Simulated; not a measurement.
# Ir3Hf, a composed functional: a self-consistent calculation at fixed positions

Program: an electronic-structure code (development build), plane waves with its own PAW datasets. The cell is strained, with displaced atoms. It was generated, and needn't be a real material.

## Input

Lengths are in Å, energies in eV and positions fractional. Keys for the starting density, mixing and convergence are left out.

```yaml
crystal:
  lattice:
    - [3.879154, -0.129916, 0.064131]
    - [-0.129916, 4.031071, 0.050958]
    - [0.064131, 0.050958, 4.070753]
  atoms:
    - { symbol: Ir, position: [0.026376, 0.510746, 0.523493], spin: 1.0 }
    - { symbol: Ir, position: [0.506827, 0.979441, 0.495972], spin: -1.0 }
    - { symbol: Ir, position: [0.480232, 0.505711, 0.998584], spin: 1.0 }
    - { symbol: Hf, position: [0.997057, 0.973538, 0.985911] }
kpoints:
  mp_grid: { grid: [3, 3, 3], shift: [0, 0, 0] }
magnetization:
  spin_polarized: true
scf:
  occupations: { method: gaussian, width: 0.0794 }
hamiltonian:
  pseudopotentials: { kind: paw }
  xc:
    exchange: pbe
    correlation: pbe
    exx: { coeff: 0.304, omega: 0.33 }
basis:
  ecutwfc: 420
```

## Result

The hybrid ran on the mesh above. Its free energy and density were then corrected to a 5×5×5 mesh, by adding the change that a PBE run showed between the two meshes.

- Free energy: -51536.6617 eV per cell, -12884.1654 eV per atom (its zero depends on the PAW datasets)
- Valence electrons: 77
- k-points at the start of the run: 14
- Spin: collinear
- Total spin moment of the cell: about 0.4 μB

Electrons near each atom are the smooth valence density's integral over a sphere (radii in Å: Ir 1.40, Hf 1.40). The spheres may overlap, only waves up to 11 Å⁻¹ are summed, and the values aren't ionic charges. The spin moments are the program's own, from other spheres that don't overlap.

| Atom | Electrons | Spin moment, μB |
|---|---|---|
| Ir 1 | 16.15 | 0.12 |
| Ir 2 | 16.13 | 0.06 |
| Ir 3 | 16.15 | 0.14 |
| Hf 4 | 24.19 | 0.02 |

Long-wave Fourier components of the smooth valence density, as its integral over the cell times exp(-iG·r), in electrons:

| h k l | d, Å | Re | Im |
|---|---|---|---|
| 0 0 1 | 4.068 | 7.95 | 3.47 |
| 0 1 0 | 4.023 | 7.53 | 6.30 |
| 1 0 0 | 3.871 | 7.74 | -2.63 |
| 0 1 1 | 2.900 | 6.67 | 1.02 |
| 1 -1 0 | 2.887 | 7.21 | 1.61 |
| 1 0 1 | 2.853 | 7.75 | 3.30 |
| 0 1 -1 | 2.823 | 7.28 | 1.51 |
| 1 0 -1 | 2.759 | 7.25 | -2.68 |
| 1 1 0 | 2.702 | 7.19 | 5.05 |
| 1 -1 1 | 2.361 | 36.2 | -2.49 |
| 1 -1 -1 | 2.348 | 35.7 | -3.31 |
| 1 1 1 | 2.295 | 34.2 | 2.61 |
| 1 1 -1 | 2.209 | 33.4 | 1.66 |
| 0 0 2 | 2.034 | 29.4 | 0.88 |

This state isn't known to be the ground state.
